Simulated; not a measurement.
# BeMo2, r2SCAN: a self-consistent calculation at fixed positions

Program: an electronic-structure code (development build), plane waves with its own PAW datasets. The cell is a known structure type with other elements put in, at an estimated volume. It was generated, and needn't be a real material.

## Input

Lengths are in Å, energies in eV and positions fractional. Keys for the starting density, mixing and convergence are left out.

```yaml
crystal:
  lattice:
    - [0.0, 2.97523, 2.97523]
    - [2.97523, 0.0, 2.97523]
    - [2.97523, 2.97523, 0.0]
  atoms:
    - { symbol: Be, position: [0.0, 0.0, 0.0] }
    - { symbol: Mo, position: [0.25, 0.25, 0.25] }
    - { symbol: Mo, position: [0.75, 0.75, 0.75] }
kpoints:
  mp_grid: { grid: [5, 5, 5], shift: [0.0, 0.0, 0.0] }
magnetization:
  spin_polarized: false
scf:
  occupations: { method: gaussian, width: 0.0471 }
  lower_state_search: "off"
hamiltonian:
  pseudopotentials: { kind: paw }
  xc: r2scan
basis:
  ecutwfc: 500
```

## Result

- Free energy: -10025.7848 eV per cell, -3341.9283 eV per atom (its zero depends on the PAW datasets)
- Energy extrapolated to zero smearing: -10025.7834 eV per cell
- Valence electrons: 30
- k-points at the start of the run: 10
- Spin: not polarised

Electrons near each atom are the smooth valence density's integral over a sphere (radii in Å: Be 1.31, Mo 1.40). The spheres may overlap, only waves up to 11 Å⁻¹ are summed, and the values aren't ionic charges.

| Atom | Electrons |
|---|---|
| Be 1 | 2.20 |
| Mo 2 | 12.35 |
| Mo 3 | 12.35 |

Long-wave Fourier components of the smooth valence density, as its integral over the cell times exp(-iG·r), in electrons:

| h k l | d, Å | Re | Im |
|---|---|---|---|
| 0 1 0 | 3.436 | 0.83 | 0.00 |
| 1 0 0 | 3.436 | 0.83 | 0.00 |
| 1 1 1 | 3.436 | 0.83 | 0.00 |
| 0 0 1 | 3.436 | 0.83 | 0.00 |
| 0 1 1 | 2.975 | -14.5 | 0.00 |
| 1 0 1 | 2.975 | -14.5 | 0.00 |
| 1 1 0 | 2.975 | -14.5 | 0.00 |
| 1 1 2 | 2.104 | 9.51 | 0.00 |
| 1 -1 0 | 2.104 | 9.51 | 0.00 |
| 0 1 -1 | 2.104 | 9.51 | 0.00 |
| 1 0 -1 | 2.104 | 9.51 | 0.00 |
| 1 2 1 | 2.104 | 9.51 | 0.00 |
| 2 1 1 | 2.104 | 9.51 | 0.00 |
| 0 2 1 | 1.794 | -0.12 | 0.00 |

This state isn't known to be the ground state.
